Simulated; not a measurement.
# Hg2Cl2, r2SCAN: a self-consistent calculation at fixed positions

Program: an electronic-structure code (development build), plane waves with its own PAW datasets. The cell is a known structure type with other elements put in, then strained and with its atoms displaced. It was generated, and needn't be a real material.

## Input

Lengths are in Å, energies in eV and positions fractional. Keys for the starting density, mixing and convergence are left out.

```yaml
crystal:
  lattice:
    - [-0.018236, 4.520923, -0.005301]
    - [4.511325, -0.018236, -0.019996]
    - [2.270412, 2.25767, -5.393745]
  atoms:
    - { symbol: Hg, position: [0.102962, 0.102736, 0.783324] }
    - { symbol: Hg, position: [0.916447, 0.878614, 0.220065] }
    - { symbol: Cl, position: [0.353303, 0.32899, 0.315309] }
    - { symbol: Cl, position: [0.67653, 0.630417, 0.681391] }
kpoints:
  mp_grid: { grid: [4, 4, 4], shift: [0.5, 0.5, 0.0] }
magnetization:
  spin_polarized: false
scf:
  occupations: { method: fermi_dirac, width: 0.0112 }
  lower_state_search: "off"
hamiltonian:
  pseudopotentials: { kind: paw }
  xc: r2scan
basis:
  ecutwfc: 500
```

## Result

- Free energy: -29825.1698 eV per cell, -7456.2925 eV per atom (its zero depends on the PAW datasets)
- Energy extrapolated to zero smearing: -29825.1698 eV per cell
- Valence electrons: 54
- k-points at the start of the run: 32
- Spin: not polarised

Electrons near each atom are the smooth valence density's integral over a sphere (radii in Å: Hg 1.40, Cl 1.28). The spheres may overlap, only waves up to 11 Å⁻¹ are summed, and the values aren't ionic charges.

| Atom | Electrons |
|---|---|
| Hg 1 | 18.64 |
| Hg 2 | 18.65 |
| Cl 3 | 6.19 |
| Cl 4 | 6.20 |

Long-wave Fourier components of the smooth valence density, as the integral over the cell of the density times exp(-iG·r), in electrons:

| h k l | d, Å | Re | Im |
|---|---|---|---|
| 0 0 1 | 5.381 | 2.15 | -0.13 |
| 0 1 1 | 4.174 | 19.3 | 0.49 |
| 1 0 1 | 4.172 | 16.2 | -1.10 |
| 1 0 0 | 4.164 | 20.4 | -1.08 |
| 0 1 0 | 4.147 | 17.7 | 0.65 |
| 1 -1 0 | 3.206 | 33.4 | -4.80 |
| 1 1 1 | 3.180 | 33.6 | 0.00 |
| 0 1 2 | 2.820 | -4.21 | 0.56 |
| 1 0 2 | 2.813 | -6.59 | 0.61 |
| 1 0 -1 | 2.807 | -2.43 | -0.22 |
| 0 1 -1 | 2.796 | -5.01 | -0.05 |
| 1 -1 -1 | 2.760 | 4.48 | -0.13 |
| 1 -1 1 | 2.749 | -0.07 | 0.19 |
| 1 1 2 | 2.748 | 0.18 | -0.21 |

This state isn't known to be the ground state.
